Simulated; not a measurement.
# Pb2CoTeO6, LDA: a self-consistent calculation at fixed positions

Program: an electronic-structure code (development build), plane waves with its own PAW datasets. The cell is strained, with displaced atoms. It was generated, and needn't be a real material.

## Input

Lengths are in Å, energies in eV and positions fractional. Keys for the starting density, mixing and convergence are left out.

```yaml
crystal:
  lattice:
    - [-2.61007, 2.860756, 4.024513]
    - [2.633177, -2.739464, 3.955065]
    - [2.759862, 2.889256, -3.93872]
  atoms:
    - { symbol: Pb, position: [0.241356, 0.762455, 0.516465] }
    - { symbol: Pb, position: [0.774481, 0.259215, 0.53584] }
    - { symbol: Co, position: [0.984724, 0.006045, 0.000167] }
    - { symbol: Te, position: [0.500597, 0.500971, 0.034351] }
    - { symbol: O, position: [0.254868, 0.254219, 0.529783] }
    - { symbol: O, position: [0.23644, 0.701837, 0.984043] }
    - { symbol: O, position: [0.738278, 0.752323, 0.507678] }
    - { symbol: O, position: [0.740042, 0.251799, 0.98498] }
    - { symbol: O, position: [0.249334, 0.255106, 0.017148] }
    - { symbol: O, position: [0.738632, 0.737122, 0.017878] }
kpoints:
  mp_grid: { grid: [4, 4, 5], shift: [0.0, 0.0, 0.5] }
magnetization:
  spin_polarized: false
scf:
  occupations: { method: fermi_dirac }
  lower_state_search: "off"
hamiltonian:
  pseudopotentials: { kind: paw }
  xc: lda
basis:
  ecutwfc: 420
```

## Result

- Free energy: -38419.7414 eV per cell, -3841.9741 eV per atom (its zero depends on the PAW datasets)
- Energy extrapolated to zero smearing: -38419.6649 eV per cell
- Valence electrons: 97
- k-points at the start of the run: 42
- Spin: not polarised

Electrons near each atom are the smooth valence density's integral over a sphere (radii in Å: Pb 1.40, Co 1.39, Te 1.40, O 0.95). The spheres may overlap, only waves up to 11 Å⁻¹ are summed, and the values aren't ionic charges.

| Atom | Electrons |
|---|---|
| Pb 1 | 11.80 |
| Pb 2 | 11.82 |
| Co 3 | 16.94 |
| Te 4 | 15.57 |
| O 5 | 5.62 |
| O 6 | 5.77 |
| O 7 | 5.71 |
| O 8 | 5.75 |
| O 9 | 5.71 |
| O 10 | 5.66 |

Long-wave Fourier components of the smooth valence density, as its integral over the cell times exp(-iG·r), in electrons:

| h k l | d, Å | Re | Im |
|---|---|---|---|
| 1 0 0 | 4.728 | 3.78 | 1.29 |
| 0 1 -1 | 4.595 | -1.57 | -3.31 |
| 0 1 0 | 4.474 | 0.50 | -0.77 |
| 1 0 -1 | 4.455 | 1.48 | -1.22 |
| 0 0 1 | 4.038 | 16.6 | 1.73 |
| 1 1 -1 | 3.988 | 16.3 | 2.92 |
| 1 -1 0 | 3.828 | 16.6 | 2.81 |
| 1 1 0 | 2.873 | 26.1 | 0.30 |
| 1 -1 1 | 2.871 | 25.9 | -2.67 |
| 1 1 -2 | 2.804 | 25.4 | 2.99 |
| 2 0 -1 | 2.785 | 25.2 | 4.33 |
| 0 2 -1 | 2.739 | 25.9 | -1.03 |
| 1 -1 -1 | 2.694 | 24.7 | 6.88 |
| 1 0 1 | 2.486 | 2.56 | 3.08 |

This state isn't known to be the ground state.
